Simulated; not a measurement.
# V2O8Cs4Na2, PBE: a self-consistent calculation at fixed positions

Program: an electronic-structure code (development build), plane waves with its own PAW datasets. The cell matches entry 1540262 of the Crystallography Open Database, at 0.987 times its volume per atom.

## Input

Lengths are in Å, energies in eV and positions fractional. Keys for the starting density, mixing and convergence are left out.

```yaml
crystal:
  lattice:
    - [8.361718, 0.0, 0.0]
    - [0.0, 6.219271, 0.0]
    - [-0.284054, 0.0, 6.11412]
  atoms:
    - { symbol: V, position: [0.2422, 0.25, 0.2907] }
    - { symbol: V, position: [0.7578, 0.75, 0.7093] }
    - { symbol: O, position: [0.4471, 0.25, 0.3004] }
    - { symbol: O, position: [0.5529, 0.75, 0.6996] }
    - { symbol: Cs, position: [0.5038, 0.25, 0.7994] }
    - { symbol: Cs, position: [0.4962, 0.75, 0.2006] }
    - { symbol: O, position: [0.1756, 0.25, 0.5503] }
    - { symbol: O, position: [0.8244, 0.75, 0.4497] }
    - { symbol: Na, position: [0.0236, 0.25, 0.8673] }
    - { symbol: Na, position: [0.9764, 0.75, 0.1327] }
    - { symbol: O, position: [0.83, 0.529, 0.8486] }
    - { symbol: O, position: [0.17, 0.029, 0.1514] }
    - { symbol: O, position: [0.17, 0.471, 0.1514] }
    - { symbol: O, position: [0.83, 0.971, 0.8486] }
    - { symbol: Cs, position: [0.8149, 0.25, 0.3435] }
    - { symbol: Cs, position: [0.1851, 0.75, 0.6565] }
kpoints:
  mp_grid: { grid: [2, 3, 3], shift: [0.0, 0.5, 0.0] }
magnetization:
  spin_polarized: false
scf:
  occupations: { method: fermi_dirac }
  lower_state_search: "off"
hamiltonian:
  pseudopotentials: { kind: paw }
  xc: pbe
basis:
  ecutwfc: 420
```

## Result

- Free energy: -36035.3415 eV per cell, -2252.2088 eV per atom (its zero depends on the PAW datasets)
- Energy extrapolated to zero smearing: -36035.3415 eV per cell
- Valence electrons: 128
- k-points at the start of the run: 8
- Spin: not polarised

Electrons near each atom are the smooth valence density's integral over a sphere (radii in Å: V 1.40, O 0.95, Cs 1.40, Na 1.40). The spheres may overlap, only waves up to 11 Å⁻¹ are summed, and the values aren't ionic charges.

| Atom | Electrons |
|---|---|
| V 1 | 14.92 |
| V 2 | 14.92 |
| O 3 | 5.68 |
| O 4 | 5.68 |
| Cs 5 | 6.71 |
| Cs 6 | 6.71 |
| O 7 | 5.70 |
| O 8 | 5.70 |
| Na 9 | 8.36 |
| Na 10 | 8.36 |
| O 11 | 5.69 |
| O 12 | 5.69 |
| O 13 | 5.69 |
| O 14 | 5.69 |
| Cs 15 | 6.70 |
| Cs 16 | 6.70 |

Long-wave Fourier components of the smooth valence density, as its integral over the cell times exp(-iG·r), in electrons:

| h k l | d, Å | Re | Im |
|---|---|---|---|
| 1 0 0 | 8.353 | 14.3 | 0.00 |
| 0 0 1 | 6.114 | 0.76 | 0.00 |
| 1 0 -1 | 5.046 | 35.3 | 0.00 |
| 1 1 0 | 4.988 | -29.7 | 0.00 |
| 1 -1 0 | 4.988 | 29.7 | 0.00 |
| 1 0 1 | 4.828 | -17.6 | 0.00 |
| 0 1 1 | 4.360 | -17.1 | 0.00 |
| 0 1 -1 | 4.360 | 17.1 | 0.00 |
| 2 0 0 | 4.176 | -11.5 | 0.00 |
| 1 1 -1 | 3.919 | -0.63 | 0.00 |
| 1 -1 -1 | 3.919 | 0.63 | 0.00 |
| 1 1 1 | 3.814 | 14.5 | 0.00 |
| 1 -1 1 | 3.814 | -14.5 | 0.00 |
| 2 0 -1 | 3.526 | 14.9 | 0.00 |

This state isn't known to be the ground state.
